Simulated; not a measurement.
# FeBi2Te4, a composed functional: a self-consistent calculation at fixed positions

Program: an electronic-structure code (development build), plane waves with its own PAW datasets. The cell is a known structure type with other elements put in, at an estimated volume. It was generated, and needn't be a real material.

## Input

Lengths are in Å, energies in eV and positions fractional. Keys for the starting density, mixing and convergence are left out.

```yaml
crystal:
  lattice:
    - [2.167106, 3.753533, 0.0]
    - [-2.167106, 3.753533, 0.0]
    - [0.0, -2.502355, 13.638379]
  atoms:
    - { symbol: Fe, position: [0.0, 0.0, 0.0] }
    - { symbol: Bi, position: [0.4249, 0.4249, 0.2747] }
    - { symbol: Bi, position: [0.5751, 0.5751, 0.7253] }
    - { symbol: Te, position: [0.1333, 0.1333, 0.3999] }
    - { symbol: Te, position: [0.8667, 0.8667, 0.6001] }
    - { symbol: Te, position: [0.2944, 0.2944, 0.8832] }
    - { symbol: Te, position: [0.7056, 0.7056, 0.1168] }
kpoints:
  mp_grid: { grid: [5, 5, 2], shift: [0.5, 0.5, 0.5] }
magnetization:
  spin_polarized: false
scf:
  occupations: { method: fermi_dirac, width: 0.1105 }
  lower_state_search: "off"
hamiltonian:
  pseudopotentials: { kind: paw }
  xc: { exchange: { rpw86: 0.56, pbe: 0.44 }, correlation: vwn5 }
basis:
  ecutwfc: 420
```

## Result

- Free energy: -57884.8169 eV per cell, -8269.2596 eV per atom (its zero depends on the PAW datasets)
- Energy extrapolated to zero smearing: -57884.6978 eV per cell
- Valence electrons: 110
- k-points at the start of the run: 15
- Spin: not polarised

Electrons near each atom are the smooth valence density's integral over a sphere (radii in Å: Fe 1.40, Bi 1.40, Te 1.40). The spheres may overlap, only waves up to 11 Å⁻¹ are summed, and the values aren't ionic charges.

| Atom | Electrons |
|---|---|
| Fe 1 | 15.11 |
| Bi 2 | 12.73 |
| Bi 3 | 12.73 |
| Te 4 | 14.12 |
| Te 5 | 14.12 |
| Te 6 | 14.10 |
| Te 7 | 14.10 |

Long-wave Fourier components of the smooth valence density, as its integral over the cell times exp(-iG·r), in electrons:

| h k l | d, Å | Re | Im |
|---|---|---|---|
| 0 0 1 | 13.638 | 9.22 | 0.00 |
| 0 0 2 | 6.819 | 2.00 | 0.00 |
| 0 0 3 | 4.546 | 16.5 | 0.00 |
| 0 1 0 | 3.738 | 4.41 | 0.00 |
| 1 0 0 | 3.738 | 4.41 | 0.00 |
| 1 1 -1 | 3.738 | 4.41 | 0.00 |
| 0 1 -1 | 3.692 | 2.82 | 0.00 |
| 1 0 -1 | 3.692 | 2.82 | 0.00 |
| 1 1 0 | 3.692 | 2.82 | 0.00 |
| 0 1 1 | 3.524 | -4.81 | 0.00 |
| 1 0 1 | 3.524 | -4.81 | 0.00 |
| 1 1 -2 | 3.524 | -4.81 | 0.00 |
| 0 1 -2 | 3.412 | -6.19 | 0.00 |
| 1 0 -2 | 3.412 | -6.19 | 0.00 |

This state isn't known to be the ground state.
